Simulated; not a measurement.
# NiAuO2, a composed functional: a self-consistent calculation at fixed positions

Program: an electronic-structure code (development build), plane waves with its own PAW datasets. The cell is a known structure type with other elements put in, then strained and with its atoms displaced. It was generated, and needn't be a real material.

## Input

Lengths are in Å, energies in eV and positions fractional. Keys for the starting density, mixing and convergence are left out.

```yaml
crystal:
  lattice:
    - [1.365451, 2.396406, 0.127574]
    - [-1.458981, 2.450406, -0.013612]
    - [0.326947, -1.477768, 6.408494]
  atoms:
    - { symbol: Ni, position: [0.04104, 0.969583, 0.011166], spin: 2.0 }
    - { symbol: Au, position: [0.513128, 0.466379, 0.507003], spin: 0.0 }
    - { symbol: O, position: [0.117725, 0.091575, 0.333346], spin: 0.0 }
    - { symbol: O, position: [0.898066, 0.872635, 0.670487], spin: 0.0 }
kpoints:
  mp_grid: { grid: [7, 7, 3], shift: [0, 0, 0] }
magnetization:
  spin_polarized: true
scf:
  occupations: { method: fermi_dirac, width: 0.04 }
hamiltonian:
  pseudopotentials: { kind: paw }
  xc: { exchange: pbe, correlation: pbe, exx: { coeff: 0.119 } }
basis:
  ecutwfc: 420
```

## Result

- Free energy: -20113.2371 eV per cell, -5028.3093 eV per atom (its zero depends on the PAW datasets)
- Energy extrapolated to zero smearing: -20113.2365 eV per cell
- Valence electrons: 49
- k-points at the start of the run: 74
- Spin: collinear
- Total spin moment of the cell: about 0.3 μB

Electrons near each atom are the smooth valence density's integral over a sphere (radii in Å: Ni 1.38, Au 1.40, O 0.95). The spheres may overlap, only waves up to 11 Å⁻¹ are summed, and the values aren't ionic charges. The spin moments are the program's own, from other spheres that don't overlap.

| Atom | Electrons | Spin moment, μB |
|---|---|---|
| Ni 1 | 17.21 | 0.88 |
| Au 2 | 19.34 | -0.17 |
| O 3 | 5.87 | -0.12 |
| O 4 | 5.91 | -0.13 |

Long-wave Fourier components of the smooth valence density, as its integral over the cell times exp(-iG·r), in electrons:

| h k l | d, Å | Re | Im |
|---|---|---|---|
| 0 0 1 | 6.418 | -5.48 | -0.38 |
| 0 0 2 | 3.209 | 21.3 | -2.92 |
| 0 1 0 | 2.438 | 8.47 | 0.99 |
| 0 1 -1 | 2.435 | 22.0 | 5.62 |
| 1 0 0 | 2.403 | 8.07 | -2.57 |
| 1 1 -1 | 2.387 | 8.51 | -1.10 |
| 1 1 0 | 2.374 | 22.3 | 0.46 |
| 1 0 -1 | 2.264 | 21.2 | -2.52 |
| 1 0 1 | 2.237 | 12.7 | -4.34 |
| 0 1 1 | 2.150 | 12.8 | 2.05 |
| 0 1 -2 | 2.144 | -3.13 | 0.46 |
| 0 0 3 | 2.139 | 9.67 | -1.55 |
| 1 1 -2 | 2.122 | 12.5 | 1.97 |
| 1 1 1 | 2.095 | -2.88 | -2.45 |

This state isn't known to be the ground state.
